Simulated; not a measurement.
# In2Ga, PBE: a self-consistent calculation at fixed positions

Program: an electronic-structure code (development build), plane waves with its own PAW datasets. The cell is a known structure type with other elements put in, then strained and with its atoms displaced. It was generated, and needn't be a real material.

## Input

Lengths are in Å, energies in eV and positions fractional. Keys for the starting density, mixing and convergence are left out.

```yaml
crystal:
  lattice:
    - [-0.008294, 3.050505, 3.033733]
    - [3.01626, -0.000303, 3.025742]
    - [3.018866, 3.045119, -0.002909]
  atoms:
    - { symbol: In, position: [0.207915, 0.130597, 0.264843] }
    - { symbol: In, position: [0.75088, 0.755552, 0.728212] }
    - { symbol: Ga, position: [0.959964, 0.025681, 0.028078] }
kpoints:
  mp_grid: { grid: [5, 5, 5], shift: [0.0, 0.5, 0.5] }
magnetization:
  spin_polarized: false
scf:
  occupations: { method: methfessel_paxton, width: 0.0158 }
  lower_state_search: "off"
hamiltonian:
  pseudopotentials: { kind: paw }
  xc: pbe
basis:
  ecutwfc: 420
```

## Result

- Free energy: -14974.5372 eV per cell, -4991.5124 eV per atom (its zero depends on the PAW datasets)
- Energy extrapolated to zero smearing: -14974.5372 eV per cell
- Valence electrons: 39
- k-points at the start of the run: 63
- Spin: not polarised

Electrons near each atom are the smooth valence density's integral over a sphere (radii in Å: In 1.40, Ga 1.40). The spheres may overlap, only waves up to 11 Å⁻¹ are summed, and the values aren't ionic charges.

| Atom | Electrons |
|---|---|
| In 1 | 12.07 |
| In 2 | 11.88 |
| Ga 3 | 12.85 |

Long-wave Fourier components of the smooth valence density, as its integral over the cell times exp(-iG·r), in electrons:

| h k l | d, Å | Re | Im |
|---|---|---|---|
| 1 0 0 | 3.511 | 11.9 | 2.76 |
| 0 0 1 | 3.503 | 7.78 | -1.78 |
| 0 1 0 | 3.499 | 15.8 | 0.69 |
| 1 1 1 | 3.498 | 3.85 | -4.21 |
| 1 0 1 | 3.048 | -5.99 | -1.64 |
| 1 1 0 | 3.031 | -2.52 | -5.35 |
| 0 1 1 | 3.022 | -4.98 | -8.48 |
| 2 1 1 | 2.151 | 14.3 | 6.44 |
| 1 -1 0 | 2.148 | 16.5 | 0.64 |
| 0 1 -1 | 2.147 | 15.8 | 3.12 |
| 1 1 2 | 2.144 | 15.5 | 3.10 |
| 1 0 -1 | 2.144 | 16.6 | 4.08 |
| 1 2 1 | 2.136 | 11.6 | 3.63 |
| 2 0 1 | 1.838 | 4.82 | 1.66 |

This state isn't known to be the ground state.
